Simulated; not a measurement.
# O4Cu2Sr2, PBE: a self-consistent calculation at fixed positions

Program: an electronic-structure code (development build), plane waves with its own PAW datasets. The cell is strained, with displaced atoms. It was generated, and needn't be a real material.

## Input

Lengths are in Å, energies in eV and positions fractional. Keys for the starting density, mixing and convergence are left out.

```yaml
crystal:
  lattice:
    - [3.648257, 0.003199, 0.001523]
    - [1.81682, -8.380328, -0.069217]
    - [-0.001656, -0.033311, -3.949563]
  atoms:
    - { symbol: O, position: [0.901924, 0.124292, 0.739326] }
    - { symbol: O, position: [0.030034, 0.902411, 0.23326] }
    - { symbol: O, position: [0.17416, 0.63932, 0.770191] }
    - { symbol: O, position: [0.834365, 0.356586, 0.254721] }
    - { symbol: Cu, position: [0.057049, 0.879813, 0.745084] }
    - { symbol: Cu, position: [0.938717, 0.135577, 0.240294] }
    - { symbol: Sr, position: [0.287555, 0.359531, 0.75849] }
    - { symbol: Sr, position: [0.711133, 0.63229, 0.238675] }
kpoints:
  mp_grid: { grid: [5, 2, 5], shift: [0.0, 0.5, 0.0] }
magnetization:
  spin_polarized: false
scf:
  occupations: { method: fermi_dirac, width: 0.078 }
hamiltonian:
  pseudopotentials: { kind: paw }
  xc: pbe
basis:
  ecutwfc: 420
```

## Result

- Free energy: -22611.5045 eV per cell, -2826.4381 eV per atom (its zero depends on the PAW datasets)
- Energy extrapolated to zero smearing: -22611.4814 eV per cell
- Valence electrons: 82
- k-points at the start of the run: 25
- Spin: not polarised

Electrons near each atom are the smooth valence density's integral over a sphere (radii in Å: O 0.95, Cu 1.40, Sr 1.40). The spheres may overlap, only waves up to 11 Å⁻¹ are summed, and the values aren't ionic charges.

| Atom | Electrons |
|---|---|
| O 1 | 5.60 |
| O 2 | 5.60 |
| O 3 | 5.63 |
| O 4 | 5.67 |
| Cu 5 | 18.76 |
| Cu 6 | 19.13 |
| Sr 7 | 8.16 |
| Sr 8 | 8.11 |

Long-wave Fourier components of the smooth valence density, as its integral over the cell times exp(-iG·r), in electrons:

| h k l | d, Å | Re | Im |
|---|---|---|---|
| 0 1 0 | 8.381 | 15.3 | -2.36 |
| 0 2 0 | 4.191 | -3.33 | -0.32 |
| 0 0 1 | 3.949 | 1.96 | 0.04 |
| 0 1 1 | 3.596 | -15.5 | 0.87 |
| 1 0 0 | 3.566 | 39.8 | 2.15 |
| 1 1 0 | 3.563 | 34.6 | 0.00 |
| 0 1 -1 | 3.550 | 14.9 | -0.54 |
| 1 -1 0 | 3.057 | 14.5 | 2.06 |
| 1 2 0 | 3.052 | 15.1 | -0.02 |
| 0 2 1 | 2.898 | -20.0 | -0.27 |
| 0 2 -1 | 2.850 | 19.6 | -2.39 |
| 0 3 0 | 2.794 | -9.93 | 4.95 |
| 1 0 -1 | 2.652 | -21.2 | 0.39 |
| 1 1 1 | 2.649 | -22.9 | 0.88 |

This state isn't known to be the ground state.
